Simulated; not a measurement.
# CuBr3, a composed functional: a self-consistent calculation at fixed positions

Program: an electronic-structure code (development build), plane waves with its own PAW datasets. The system is an isolated atom, molecule or cluster in a periodic box.

## Input

Lengths are in Å, energies in eV and positions fractional. Keys for the starting density, mixing and convergence are left out.

```yaml
crystal:
  lattice:
    - [13.334854, 0.0, 0.0]
    - [0.0, 13.334854, 0.0]
    - [0.0, 0.0, 13.334854]
  atoms:
    - { symbol: Cu, position: [0.5, 0.5, 0.5], spin: 1 }
    - { symbol: Br, position: [0.672373912, 0.5, 0.570814101] }
    - { symbol: Br, position: [0.413813044, 0.649280186, 0.570814101] }
    - { symbol: Br, position: [0.413813044, 0.350719814, 0.570814101] }
kpoints:
  mp_grid: { grid: [1, 1, 1], shift: [0.0, 0.0, 0.0] }
magnetization:
  spin_polarized: true
scf:
  occupations: { method: gaussian, width: 0.0843 }
hamiltonian:
  pseudopotentials: { kind: paw }
  xc: { exchange: r2scan, correlation: pbe }
basis:
  ecutwfc: 500
```

## Result

- Free energy: -15006.5651 eV per cell, -3751.6413 eV per atom (its zero depends on the PAW datasets)
- Energy extrapolated to zero smearing: -15006.5651 eV per cell
- Valence electrons: 40
- k-points at the start of the run: 1
- Spin: collinear
- Total spin moment of the cell: about 2.0 μB

Electrons near each atom are the smooth valence density's integral over a sphere (radii in Å: Cu 1.40, Br 1.40). The spheres may overlap, only waves up to 11 Å⁻¹ are summed, and the values aren't ionic charges. The spin moments are the program's own, from other spheres that don't overlap.

| Atom | Electrons | Spin moment, μB |
|---|---|---|
| Cu 1 | 18.00 | 0.59 |
| Br 2 | 5.94 | 0.32 |
| Br 3 | 5.94 | 0.32 |
| Br 4 | 5.94 | 0.32 |

Long-wave Fourier components of the smooth valence density, as its integral over the cell times exp(-iG·r), in electrons:

| h k l | d, Å | Re | Im |
|---|---|---|---|
| 0 0 1 | 13.335 | -36.7 | 8.81 |
| 0 1 0 | 13.335 | -33.2 | 0.00 |
| 1 0 0 | 13.335 | -33.2 | -0.98 |
| 0 1 1 | 9.429 | 30.9 | -6.17 |
| 0 1 -1 | 9.429 | 30.9 | 6.17 |
| 1 0 1 | 9.429 | 31.3 | -5.32 |
| 1 0 -1 | 9.429 | 30.5 | 7.01 |
| 1 1 0 | 9.429 | 27.7 | -1.73 |
| 1 -1 0 | 9.429 | 27.7 | -1.73 |
| 1 1 1 | 7.699 | -25.4 | 5.54 |
| 1 1 -1 | 7.699 | -26.8 | -2.55 |
| 1 -1 1 | 7.699 | -25.4 | 5.54 |
| 1 -1 -1 | 7.699 | -26.8 | -2.55 |
| 0 0 2 | 6.667 | 28.7 | -13.8 |

This state isn't known to be the ground state.
